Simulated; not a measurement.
# Lu4S8Mg2, r2SCAN: a self-consistent calculation at fixed positions

Program: an electronic-structure code (development build), plane waves with its own PAW datasets. The cell is strained, with displaced atoms. It was generated, and needn't be a real material.

## Input

Lengths are in Å, energies in eV and positions fractional. Keys for the starting density, mixing and convergence are left out.

```yaml
crystal:
  lattice:
    - [-0.000511, 5.470498, 5.469473]
    - [5.470379, -0.000667, 5.46963]
    - [5.470621, 5.470896, -0.000909]
  atoms:
    - { symbol: Lu, position: [0.62667, 0.66156, 0.630555] }
    - { symbol: Lu, position: [0.133822, 0.64093, 0.624222] }
    - { symbol: Lu, position: [0.615329, 0.609564, 0.150253] }
    - { symbol: Lu, position: [0.61862, 0.166636, 0.600491] }
    - { symbol: S, position: [0.345621, 0.358262, 0.394753] }
    - { symbol: S, position: [0.395985, 0.881778, 0.819991] }
    - { symbol: S, position: [0.355221, 0.397444, 0.867497] }
    - { symbol: S, position: [0.824216, 0.33735, 0.926598] }
    - { symbol: S, position: [0.865591, 0.377827, 0.377922] }
    - { symbol: S, position: [0.886687, 0.858834, 0.847246] }
    - { symbol: S, position: [0.365578, 0.863649, 0.361352] }
    - { symbol: S, position: [0.818041, 0.881922, 0.413234] }
    - { symbol: Mg, position: [0.99642, 0.03193, 0.987015] }
    - { symbol: Mg, position: [0.222689, 0.235996, 0.297998] }
kpoints:
  mp_grid: { grid: [3, 3, 3], shift: [0.0, 0.0, 0.0] }
magnetization:
  spin_polarized: false
scf:
  occupations: { method: gaussian, width: 0.0139 }
  lower_state_search: "off"
hamiltonian:
  pseudopotentials: { kind: paw }
  xc: r2scan
basis:
  ecutwfc: 500
```

## Result

- Free energy: -70099.4091 eV per cell, -5007.1007 eV per atom (its zero depends on the PAW datasets)
- Energy extrapolated to zero smearing: -70099.4091 eV per cell
- Valence electrons: 168
- k-points at the start of the run: 14
- Spin: not polarised

Electrons near each atom are the smooth valence density's integral over a sphere (radii in Å: Lu 1.40, S 1.32, Mg 1.40). The spheres may overlap, only waves up to 11 Å⁻¹ are summed, and the values aren't ionic charges.

| Atom | Electrons |
|---|---|
| Lu 1 | 23.23 |
| Lu 2 | 22.97 |
| Lu 3 | 22.78 |
| Lu 4 | 22.89 |
| S 5 | 5.50 |
| S 6 | 5.58 |
| S 7 | 5.41 |
| S 8 | 5.55 |
| S 9 | 5.55 |
| S 10 | 5.47 |
| S 11 | 5.54 |
| S 12 | 5.61 |
| Mg 13 | 9.31 |
| Mg 14 | 9.32 |

Long-wave Fourier components of the smooth valence density, as its integral over the cell times exp(-iG·r), in electrons:

| h k l | d, Å | Re | Im |
|---|---|---|---|
| 0 0 1 | 6.317 | -32.1 | 21.2 |
| 0 1 0 | 6.317 | -22.2 | 20.3 |
| 1 0 0 | 6.317 | -25.4 | 22.0 |
| 1 1 1 | 6.316 | -21.3 | -24.2 |
| 1 0 1 | 5.471 | 7.64 | 2.36 |
| 0 1 1 | 5.471 | -7.98 | 1.21 |
| 1 1 0 | 5.470 | 6.11 | -3.11 |
| 0 1 -1 | 3.869 | 16.8 | -5.06 |
| 1 -1 0 | 3.869 | 15.1 | 1.30 |
| 1 1 2 | 3.868 | 15.6 | 6.60 |
| 1 0 -1 | 3.868 | 15.1 | -0.26 |
| 1 2 1 | 3.868 | 18.6 | 6.00 |
| 2 1 1 | 3.868 | 15.6 | 13.5 |
| 1 -1 1 | 3.299 | 30.2 | -26.9 |

This state isn't known to be the ground state.
